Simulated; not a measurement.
# Sr2Ag2Sn2, r2SCAN: a self-consistent calculation at fixed positions

Program: an electronic-structure code (development build), plane waves with its own PAW datasets. The cell is a known structure type with other elements put in, at an estimated volume, with no exact symmetry. It was generated, and needn't be a real material.

## Input

Lengths are in Å, energies in eV and positions fractional. Keys for the starting density, mixing and convergence are left out.

```yaml
crystal:
  lattice:
    - [4.786305, -0.03272373, 0.03554936]
    - [-2.42149143, 4.08808289, -0.02588467]
    - [0.06182433, -0.01628669, 8.31803567]
  atoms:
    - { symbol: Sr, position: [0.02209, 0.991679, 0.009531] }
    - { symbol: Sr, position: [0.022479, 0.028091, 0.492074] }
    - { symbol: Ag, position: [0.348623, 0.671554, 0.252293] }
    - { symbol: Ag, position: [0.663742, 0.337696, 0.784128] }
    - { symbol: Sn, position: [0.342245, 0.692092, 0.770117] }
    - { symbol: Sn, position: [0.687698, 0.364407, 0.254653] }
kpoints:
  mp_grid: { grid: [5, 5, 2], shift: [0.5, 0.0, 0.0] }
magnetization:
  spin_polarized: false
scf:
  occupations: { method: gaussian, width: 0.0287 }
  lower_state_search: "off"
hamiltonian:
  pseudopotentials: { kind: paw }
  xc: r2scan
basis:
  ecutwfc: 500
```

## Result

- Free energy: -34398.1192 eV per cell, -5733.0199 eV per atom (its zero depends on the PAW datasets)
- Energy extrapolated to zero smearing: -34398.1183 eV per cell
- Valence electrons: 86
- k-points at the start of the run: 26
- Spin: not polarised

Electrons near each atom are the smooth valence density's integral over a sphere (radii in Å: Sr 1.40, Ag 1.40, Sn 1.40). The spheres may overlap, only waves up to 11 Å⁻¹ are summed, and the values aren't ionic charges.

| Atom | Electrons |
|---|---|
| Sr 1 | 8.06 |
| Sr 2 | 8.01 |
| Ag 3 | 18.18 |
| Ag 4 | 18.17 |
| Sn 5 | 12.36 |
| Sn 6 | 12.40 |

Long-wave Fourier components of the smooth valence density, as its integral over the cell times exp(-iG·r), in electrons:

| h k l | d, Å | Re | Im |
|---|---|---|---|
| 0 0 1 | 8.317 | 4.83 | -1.46 |
| 0 0 2 | 4.159 | -36.8 | 9.85 |
| 1 -1 0 | 4.151 | -11.9 | -1.75 |
| 1 0 0 | 4.101 | -13.8 | -0.19 |
| 0 1 0 | 4.071 | -13.1 | 1.51 |
| 1 -1 1 | 3.736 | 7.05 | -5.03 |
| 1 0 1 | 3.694 | -8.98 | 0.47 |
| 1 -1 -1 | 3.692 | -11.0 | -0.92 |
| 1 0 -1 | 3.663 | 4.99 | 2.59 |
| 0 1 -1 | 3.662 | -10.1 | -1.92 |
| 0 1 1 | 3.651 | 6.84 | 1.59 |
| 1 -1 2 | 2.960 | 30.8 | -4.94 |
| 1 0 2 | 2.936 | 26.3 | -5.95 |
| 1 -1 -2 | 2.916 | 24.5 | 3.09 |

This state isn't known to be the ground state.
